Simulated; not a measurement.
# P2Na4Be, r2SCAN: a self-consistent calculation at fixed positions

Program: an electronic-structure code (development build), plane waves with its own PAW datasets. The cell is a known structure type with other elements put in, at an estimated volume. It was generated, and needn't be a real material.

## Input

Lengths are in Å, energies in eV and positions fractional. Keys for the starting density, mixing and convergence are left out.

```yaml
crystal:
  lattice:
    - [4.893036, 0.0, 0.0]
    - [-2.446518, 4.237493, 0.0]
    - [0.0, -2.824993, 7.335464]
  atoms:
    - { symbol: P, position: [0.07885, 0.1577, 0.23655] }
    - { symbol: P, position: [0.92115, 0.8423, 0.76345] }
    - { symbol: Na, position: [0.37662, 0.75324, 0.12986] }
    - { symbol: Na, position: [0.62338, 0.24676, 0.87014] }
    - { symbol: Na, position: [0.20862, 0.41724, 0.62586] }
    - { symbol: Na, position: [0.79138, 0.58276, 0.37414] }
    - { symbol: Be, position: [0.0, 0.0, 0.0] }
kpoints:
  mp_grid: { grid: [4, 5, 3], shift: [0.5, 0.5, 0.5] }
magnetization:
  spin_polarized: false
scf:
  occupations: { method: fermi_dirac, width: 0.1113 }
  lower_state_search: "off"
hamiltonian:
  pseudopotentials: { kind: paw }
  xc: r2scan
basis:
  ecutwfc: 500
```

## Result

- Free energy: -7568.5642 eV per cell, -1081.2235 eV per atom (its zero depends on the PAW datasets)
- Energy extrapolated to zero smearing: -7568.5642 eV per cell
- Valence electrons: 48
- k-points at the start of the run: 30
- Spin: not polarised

Electrons near each atom are the smooth valence density's integral over a sphere (radii in Å: P 1.39, Na 1.40, Be 1.31). The spheres may overlap, only waves up to 11 Å⁻¹ are summed, and the values aren't ionic charges.

| Atom | Electrons |
|---|---|
| P 1 | 4.73 |
| P 2 | 4.73 |
| Na 3 | 8.28 |
| Na 4 | 8.28 |
| Na 5 | 8.27 |
| Na 6 | 8.27 |
| Be 7 | 3.06 |

Long-wave Fourier components of the smooth valence density, as its integral over the cell times exp(-iG·r), in electrons:

| h k l | d, Å | Re | Im |
|---|---|---|---|
| 0 0 1 | 7.335 | 2.07 | 0.00 |
| 1 0 0 | 4.161 | -0.04 | 0.00 |
| 1 -1 0 | 4.161 | -0.04 | 0.00 |
| 0 1 -1 | 4.161 | -0.04 | 0.00 |
| 1 0 -1 | 3.954 | -8.08 | 0.00 |
| 1 -1 1 | 3.954 | -8.08 | 0.00 |
| 0 1 0 | 3.954 | -8.07 | 0.00 |
| 0 0 2 | 3.668 | -5.61 | 0.00 |
| 0 1 -2 | 3.357 | -7.92 | 0.00 |
| 1 0 1 | 3.357 | -7.92 | 0.00 |
| 1 -1 -1 | 3.357 | -7.92 | 0.00 |
| 0 1 1 | 3.053 | 20.6 | 0.00 |
| 1 0 -2 | 3.053 | 20.6 | 0.00 |
| 1 -1 2 | 3.053 | 20.6 | 0.00 |

This state isn't known to be the ground state.
